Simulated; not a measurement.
# Ti4O6, PBE +U: a self-consistent calculation at fixed positions

Program: an electronic-structure code (development build), plane waves with its own PAW datasets. The cell is strained, with displaced atoms. It was generated, and needn't be a real material.

## Input

Lengths are in Å, energies in eV and positions fractional. Keys for the starting density, mixing and convergence are left out.

```yaml
crystal:
  lattice:
    - [5.29026369, 0.01379459, 0.09954525]
    - [2.90598475, 4.59831944, 0.00904295]
    - [2.97646144, 1.58854127, 4.21018611]
  atoms:
    - { symbol: Ti, position: [0.09918955, 0.1020889, 0.10137293], spin: 0.12 }
    - { symbol: Ti, position: [0.39467423, 0.4025376, 0.40139258], spin: 0.12 }
    - { symbol: Ti, position: [0.90492628, 0.89783134, 0.90058657], spin: 0.12 }
    - { symbol: Ti, position: [0.59741426, 0.60002529, 0.59772949], spin: 0.12 }
    - { symbol: O, position: [0.69741776, 0.79851352, 0.24976222] }
    - { symbol: O, position: [0.25055208, 0.69393456, 0.79717031] }
    - { symbol: O, position: [0.80016773, 0.24722784, 0.6994051] }
    - { symbol: O, position: [0.30217863, 0.19638359, 0.75417439] }
    - { symbol: O, position: [0.75142716, 0.29658073, 0.19490976] }
    - { symbol: O, position: [0.20274282, 0.74727765, 0.29486162] }
kpoints:
  mp_grid: { grid: [5, 4, 4], shift: [0.0, 0.0, 0.0] }
magnetization:
  spin_polarized: true
scf:
  occupations: { method: gaussian, width: 0.0471 }
hamiltonian:
  pseudopotentials: { kind: paw }
  xc: pbe
  hubbard:
    projectors: all-electron-ortho-atomic
    sites: [{ species: Ti, l: d, u_eff: 5.6 }, { species: O, l: p, u_eff: 0.0 }]
    v: [{ species: [Ti, O], l: [d, p], v: 0.31, r_cut: 1.756 }]
basis:
  ecutwfc: 420
```

## Result

- Free energy: -13362.8103 eV per cell, -1336.2810 eV per atom (its zero depends on the PAW datasets)
- Energy extrapolated to zero smearing: -13362.8103 eV per cell
- Valence electrons: 84
- k-points at the start of the run: 42
- Spin: collinear
- Total spin moment of the cell: about 0.0 μB

Electrons near each atom are the smooth valence density's integral over a sphere (radii in Å: Ti 1.40, O 0.95). The spheres may overlap, only waves up to 11 Å⁻¹ are summed, and the values aren't ionic charges. The spin moments are the program's own, from other spheres that don't overlap.

| Atom | Electrons | Spin moment, μB |
|---|---|---|
| Ti 1 | 15.99 | 0.22 |
| Ti 2 | 15.75 | -0.23 |
| Ti 3 | 15.90 | -0.22 |
| Ti 4 | 15.97 | 0.21 |
| O 5 | 6.55 | 0.00 |
| O 6 | 6.63 | 0.00 |
| O 7 | 6.34 | 0.00 |
| O 8 | 6.53 | 0.00 |
| O 9 | 6.55 | 0.00 |
| O 10 | 6.39 | 0.00 |

Long-wave Fourier components of the smooth valence density, as its integral over the cell times exp(-iG·r), in electrons:

| h k l | d, Å | Re | Im |
|---|---|---|---|
| 1 1 1 | 4.495 | -0.37 | 0.21 |
| 0 1 0 | 4.307 | -0.23 | 0.06 |
| 0 0 1 | 4.169 | 0.21 | -0.10 |
| 1 0 0 | 4.115 | 0.08 | -0.56 |
| 1 0 1 | 3.744 | 19.8 | 0.01 |
| 0 1 1 | 3.704 | 19.8 | -0.23 |
| 1 1 0 | 3.632 | 19.5 | 0.14 |
| 1 2 1 | 2.716 | -29.4 | -0.36 |
| 1 1 2 | 2.689 | -29.1 | -0.99 |
| 2 1 1 | 2.633 | -28.5 | 0.03 |
| 0 1 -1 | 2.582 | 17.2 | -0.25 |
| 1 -1 0 | 2.581 | 17.1 | 0.65 |
| 1 0 -1 | 2.486 | 16.7 | 0.14 |
| 1 2 2 | 2.321 | -0.03 | 0.34 |

This state isn't known to be the ground state.
